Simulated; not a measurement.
# Cd2Si2La, a composed functional: a self-consistent calculation at fixed positions

Program: an electronic-structure code (development build), plane waves with its own PAW datasets. The cell is a known structure type with other elements put in, then strained and with its atoms displaced. It was generated, and needn't be a real material.

## Input

Lengths are in Å, energies in eV and positions fractional. Keys for the starting density, mixing and convergence are left out.

```yaml
crystal:
  lattice:
    - [-0.068838, 4.403457, 0.03667]
    - [4.45176, -0.068838, 0.038843]
    - [2.141368, 2.12002, -5.554295]
  atoms:
    - { symbol: Cd, position: [0.809739, 0.290736, 0.470832] }
    - { symbol: Cd, position: [0.24245, 0.810798, 0.460406] }
    - { symbol: Si, position: [0.427197, 0.399507, 0.247316] }
    - { symbol: Si, position: [0.587156, 0.615777, 0.756425] }
    - { symbol: La, position: [0.967597, 0.9885, 0.02673] }
kpoints:
  mp_grid: { grid: [5, 4, 3], shift: [0.5, 0.5, 0.0] }
magnetization:
  spin_polarized: false
scf:
  occupations: { method: methfessel_paxton, width: 0.0785 }
  lower_state_search: "off"
hamiltonian:
  pseudopotentials: { kind: paw }
  xc:
    exchange: { pbe: { weight: 1.0, kappa: 0.822, mu: 0.1982 } }
    correlation: pbesol
basis:
  ecutwfc: 420
```

## Result

- Free energy: -24002.9737 eV per cell, -4800.5947 eV per atom (its zero depends on the PAW datasets)
- Energy extrapolated to zero smearing: -24002.9735 eV per cell
- Valence electrons: 59
- k-points at the start of the run: 30
- Spin: not polarised

Electrons near each atom are the smooth valence density's integral over a sphere (radii in Å: Cd 1.40, Si 1.40, La 1.40). The spheres may overlap, only waves up to 11 Å⁻¹ are summed, and the values aren't ionic charges.

| Atom | Electrons |
|---|---|
| Cd 1 | 19.01 |
| Cd 2 | 19.00 |
| Si 3 | 3.45 |
| Si 4 | 3.16 |
| La 5 | 8.20 |

Long-wave Fourier components of the smooth valence density, as its integral over the cell times exp(-iG·r), in electrons:

| h k l | d, Å | Re | Im |
|---|---|---|---|
| 0 0 1 | 5.591 | -26.4 | -8.83 |
| 0 1 0 | 4.160 | 4.78 | 0.00 |
| 1 0 0 | 4.120 | 8.92 | 0.35 |
| 0 1 1 | 4.109 | 2.41 | -0.32 |
| 1 0 1 | 4.072 | -3.69 | -0.06 |
| 1 -1 0 | 3.179 | -19.8 | -3.60 |
| 1 1 1 | 3.081 | -19.8 | 7.33 |
| 0 1 -1 | 2.883 | 2.57 | 2.12 |
| 1 0 -1 | 2.869 | -0.06 | 3.04 |
| 0 1 2 | 2.832 | 4.71 | -1.04 |
| 1 0 2 | 2.821 | 11.8 | 1.30 |
| 0 0 2 | 2.795 | 24.6 | 9.57 |
| 1 -1 1 | 2.764 | 25.6 | 8.62 |
| 1 -1 -1 | 2.763 | 28.2 | -0.45 |

This state isn't known to be the ground state.
